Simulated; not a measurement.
# Cl12I4Sb2C6, r2SCAN: a self-consistent calculation at fixed positions

Program: an electronic-structure code (development build), plane waves with its own PAW datasets. The cell is disordered. It was generated, and needn't be a real material.

## Input

Lengths are in Å, energies in eV and positions fractional. Keys for the starting density, mixing and convergence are left out.

```yaml
crystal:
  lattice:
    - [9.112313, -1.197393, -1.07187]
    - [-0.441045, 6.551946, -0.637628]
    - [1.507157, 0.491509, 10.129279]
  atoms:
    - { symbol: Cl, position: [0.538939, 0.109962, 0.321012] }
    - { symbol: Cl, position: [0.219521, 0.112631, 0.29905] }
    - { symbol: Cl, position: [0.057063, 0.380868, 0.139055] }
    - { symbol: Cl, position: [0.735984, 0.315115, 0.111932] }
    - { symbol: Cl, position: [0.398656, 0.988641, 0.781197] }
    - { symbol: Cl, position: [0.685843, 0.535179, 0.36803] }
    - { symbol: Cl, position: [0.87642, 0.622036, 0.899918] }
    - { symbol: Cl, position: [0.356031, 0.860011, 0.507502] }
    - { symbol: I, position: [0.015909, 0.739822, 0.435873] }
    - { symbol: I, position: [0.37962, 0.875752, 0.074178] }
    - { symbol: I, position: [0.878206, 0.180874, 0.381134] }
    - { symbol: I, position: [0.454297, 0.340373, 0.582715] }
    - { symbol: Sb, position: [0.003981, 0.110521, 0.687398] }
    - { symbol: Sb, position: [0.662249, 0.821589, 0.631602] }
    - { symbol: C, position: [0.390521, 0.429659, 0.015746] }
    - { symbol: C, position: [0.25304, 0.610225, 0.701616] }
    - { symbol: C, position: [0.157267, 0.404048, 0.891649] }
    - { symbol: C, position: [0.150254, 0.01342, 0.922117] }
    - { symbol: C, position: [0.161518, 0.395058, 0.498156] }
    - { symbol: C, position: [0.876714, 0.029135, 0.95441] }
    - { symbol: Cl, position: [0.031191, 0.811999, 0.131325] }
    - { symbol: Cl, position: [0.713773, 0.784109, 0.140557] }
    - { symbol: Cl, position: [0.687762, 0.256845, 0.788225] }
    - { symbol: Cl, position: [0.316733, 0.553101, 0.291578] }
kpoints:
  mp_grid: { grid: [2, 3, 2], shift: [0.0, 0.0, 0.0] }
magnetization:
  spin_polarized: false
scf:
  occupations: { method: fermi_dirac }
  lower_state_search: "off"
hamiltonian:
  pseudopotentials: { kind: paw }
  xc: r2scan
basis:
  ecutwfc: 500
```

## Result

- Free energy: -57578.3355 eV per cell, -2399.0973 eV per atom (its zero depends on the PAW datasets)
- Energy extrapolated to zero smearing: -57577.9640 eV per cell
- Valence electrons: 206
- k-points at the start of the run: 8
- Spin: not polarised

Electrons near each atom are the smooth valence density's integral over a sphere (radii in Å: Cl 1.28, I 1.40, Sb 1.40, C 1.06). The spheres may overlap, only waves up to 11 Å⁻¹ are summed, and the values aren't ionic charges.

| Atom | Electrons |
|---|---|
| Cl 1 | 6.01 |
| Cl 2 | 6.01 |
| Cl 3 | 5.97 |
| Cl 4 | 5.97 |
| Cl 5 | 6.04 |
| Cl 6 | 6.02 |
| Cl 7 | 5.98 |
| Cl 8 | 6.02 |
| I 9 | 14.85 |
| I 10 | 14.74 |
| I 11 | 14.83 |
| I 12 | 14.84 |
| Sb 13 | 12.65 |
| Sb 14 | 12.55 |
| C 15 | 2.77 |
| C 16 | 2.83 |
| C 17 | 2.87 |
| C 18 | 2.86 |
| C 19 | 2.89 |
| C 20 | 2.77 |
| Cl 21 | 5.97 |
| Cl 22 | 5.96 |
| Cl 23 | 6.04 |
| Cl 24 | 5.97 |

Long-wave Fourier components of the smooth valence density, as its integral over the cell times exp(-iG·r), in electrons:

| h k l | d, Å | Re | Im |
|---|---|---|---|
| 0 0 1 | 10.235 | -23.7 | -10.6 |
| 1 0 0 | 9.096 | 6.04 | -1.07 |
| 1 0 1 | 6.846 | -3.53 | -14.6 |
| 1 0 -1 | 6.753 | 0.72 | 3.27 |
| 0 1 0 | 6.476 | 18.4 | -1.10 |
| 1 -1 0 | 5.798 | -2.75 | 1.28 |
| 0 1 -1 | 5.612 | -3.18 | 2.85 |
| 0 1 1 | 5.343 | 8.88 | 14.0 |
| 1 -1 1 | 5.174 | -21.6 | 14.4 |
| 0 0 2 | 5.117 | 7.50 | -11.0 |
| 1 -1 -1 | 4.925 | -11.6 | -17.4 |
| 1 1 0 | 4.873 | 8.56 | -2.34 |
| 2 0 0 | 4.548 | 14.0 | 16.3 |
| 1 0 2 | 4.486 | -6.32 | 19.4 |

This state isn't known to be the ground state.
